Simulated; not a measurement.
# Mg4Pb2, PBE: a self-consistent calculation at fixed positions

Program: an electronic-structure code (development build), plane waves with its own PAW datasets. The cell is a crystal's, with a point defect. It was generated, and needn't be a real material.

## Input

Lengths are in Å, energies in eV and positions fractional. Keys for the starting density, mixing and convergence are left out.

```yaml
crystal:
  lattice:
    - [-7.035573, 3.561424, 3.503331]
    - [3.530711, 0.014841, 3.514339]
    - [3.515608, 3.527124, 0.029944]
  atoms:
    - { symbol: Mg, position: [0.019233, 0.015482, 0.081181] }
    - { symbol: Pb, position: [0.489475, 0.434263, 0.527799] }
    - { symbol: Mg, position: [0.11102, 0.409554, 0.33498] }
    - { symbol: Mg, position: [0.627245, 0.872918, 0.901903] }
    - { symbol: Mg, position: [0.376025, 0.119151, 0.134222] }
    - { symbol: Pb, position: [0.866513, 0.591276, 0.604214] }
kpoints:
  mp_grid: { grid: [3, 4, 4], shift: [0.0, 0.0, 0.5] }
magnetization:
  spin_polarized: false
scf:
  occupations: { method: gaussian, width: 0.1778 }
  lower_state_search: "off"
hamiltonian:
  pseudopotentials: { kind: paw }
  xc: pbe
basis:
  ecutwfc: 420
```

## Result

- Free energy: -31506.9992 eV per cell, -5251.1665 eV per atom (its zero depends on the PAW datasets)
- Energy extrapolated to zero smearing: -31506.9786 eV per cell
- Valence electrons: 68
- k-points at the start of the run: 24
- Spin: not polarised

Electrons near each atom are the smooth valence density's integral over a sphere (radii in Å: Mg 1.40, Pb 1.40). The spheres may overlap, only waves up to 11 Å⁻¹ are summed, and the values aren't ionic charges.

| Atom | Electrons |
|---|---|
| Mg 1 | 9.00 |
| Pb 2 | 12.17 |
| Mg 3 | 8.82 |
| Mg 4 | 8.77 |
| Mg 5 | 8.83 |
| Pb 6 | 12.06 |

Long-wave Fourier components of the smooth valence density, as the integral over the cell of the density times exp(-iG·r), in electrons:

| h k l | d, Å | Re | Im |
|---|---|---|---|
| 1 0 0 | 8.148 | -0.88 | 1.57 |
| 1 -1 -1 | 4.253 | -2.22 | 9.13 |
| 0 0 1 | 4.237 | -2.80 | -4.51 |
| 0 1 0 | 4.226 | -4.67 | -3.46 |
| 0 1 1 | 4.082 | 20.1 | -3.59 |
| 2 0 0 | 4.074 | 17.6 | 1.22 |
| 1 -1 0 | 4.059 | 13.0 | -5.52 |
| 1 0 -1 | 4.036 | 16.5 | 3.48 |
| 1 0 1 | 3.532 | -15.8 | -7.73 |
| 2 -1 -1 | 3.520 | -15.1 | 1.70 |
| 1 1 0 | 3.504 | -15.7 | 0.86 |
| 1 1 1 | 3.247 | -1.32 | -3.59 |
| 2 -1 0 | 3.236 | -2.97 | 2.08 |
| 2 0 -1 | 3.208 | 0.68 | -2.47 |

This state isn't known to be the ground state.
